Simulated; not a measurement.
# SbLaKF3Co, r2SCAN: a self-consistent calculation at fixed positions

Program: an electronic-structure code (development build), plane waves with its own PAW datasets. The cell is a stack of two films. It was generated, and needn't be a real material.

## Input

Lengths are in Å, energies in eV and positions fractional. Keys for the starting density, mixing and convergence are left out.

```yaml
crystal:
  lattice:
    - [4.234259, 0.008523, 0.073525]
    - [0.008523, 4.27894, 0.106647]
    - [0.130196, 0.188848, 7.421907]
  atoms:
    - { symbol: Sb, position: [0.341431, 0.376953, 0.247605] }
    - { symbol: La, position: [0.831258, 0.906586, 0.228465] }
    - { symbol: K, position: [0.705879, 0.342594, 0.87588] }
    - { symbol: F, position: [0.208481, 0.883409, 0.871597] }
    - { symbol: F, position: [0.699635, 0.878197, 0.634153] }
    - { symbol: F, position: [0.183723, 0.367566, 0.614979] }
    - { symbol: Co, position: [0.203944, 0.922869, 0.64523] }
kpoints:
  mp_grid: { grid: [4, 4, 3], shift: [0.5, 0.5, 0.5] }
magnetization:
  spin_polarized: false
scf:
  occupations: { method: fermi_dirac }
  lower_state_search: "off"
hamiltonian:
  pseudopotentials: { kind: paw }
  xc: r2scan
basis:
  ecutwfc: 500
```

## Result

- Free energy: -21868.8373 eV per cell, -3124.1196 eV per atom (its zero depends on the PAW datasets)
- Energy extrapolated to zero smearing: -21868.7727 eV per cell
- Valence electrons: 73
- k-points at the start of the run: 24
- Spin: not polarised

Electrons near each atom are the smooth valence density's integral over a sphere (radii in Å: Sb 1.40, La 1.40, K 1.40, F 0.96, Co 1.39). The spheres may overlap, only waves up to 11 Å⁻¹ are summed, and the values aren't ionic charges.

| Atom | Electrons |
|---|---|
| Sb 1 | 13.39 |
| La 2 | 8.28 |
| K 3 | 7.88 |
| F 4 | 6.82 |
| F 5 | 6.70 |
| F 6 | 6.71 |
| Co 7 | 17.14 |

Long-wave Fourier components of the smooth valence density, as its integral over the cell times exp(-iG·r), in electrons:

| h k l | d, Å | Re | Im |
|---|---|---|---|
| 0 0 1 | 7.412 | -7.68 | 10.0 |
| 0 1 0 | 4.275 | 11.1 | 0.56 |
| 1 0 0 | 4.232 | 1.35 | -17.4 |
| 0 1 1 | 3.786 | -15.0 | 10.3 |
| 1 0 1 | 3.732 | 2.98 | 15.2 |
| 0 0 2 | 3.706 | -19.5 | -15.2 |
| 0 1 -1 | 3.625 | 3.01 | -17.8 |
| 1 0 -1 | 3.622 | -8.46 | 2.29 |
| 1 1 0 | 3.012 | 6.04 | 3.44 |
| 1 -1 0 | 3.004 | 8.48 | -7.30 |
| 0 1 2 | 2.873 | 5.27 | -8.57 |
| 1 1 1 | 2.850 | 26.9 | 8.22 |
| 1 0 2 | 2.837 | -7.43 | 1.90 |
| 1 -1 -1 | 2.794 | -16.8 | 8.61 |

This state isn't known to be the ground state.
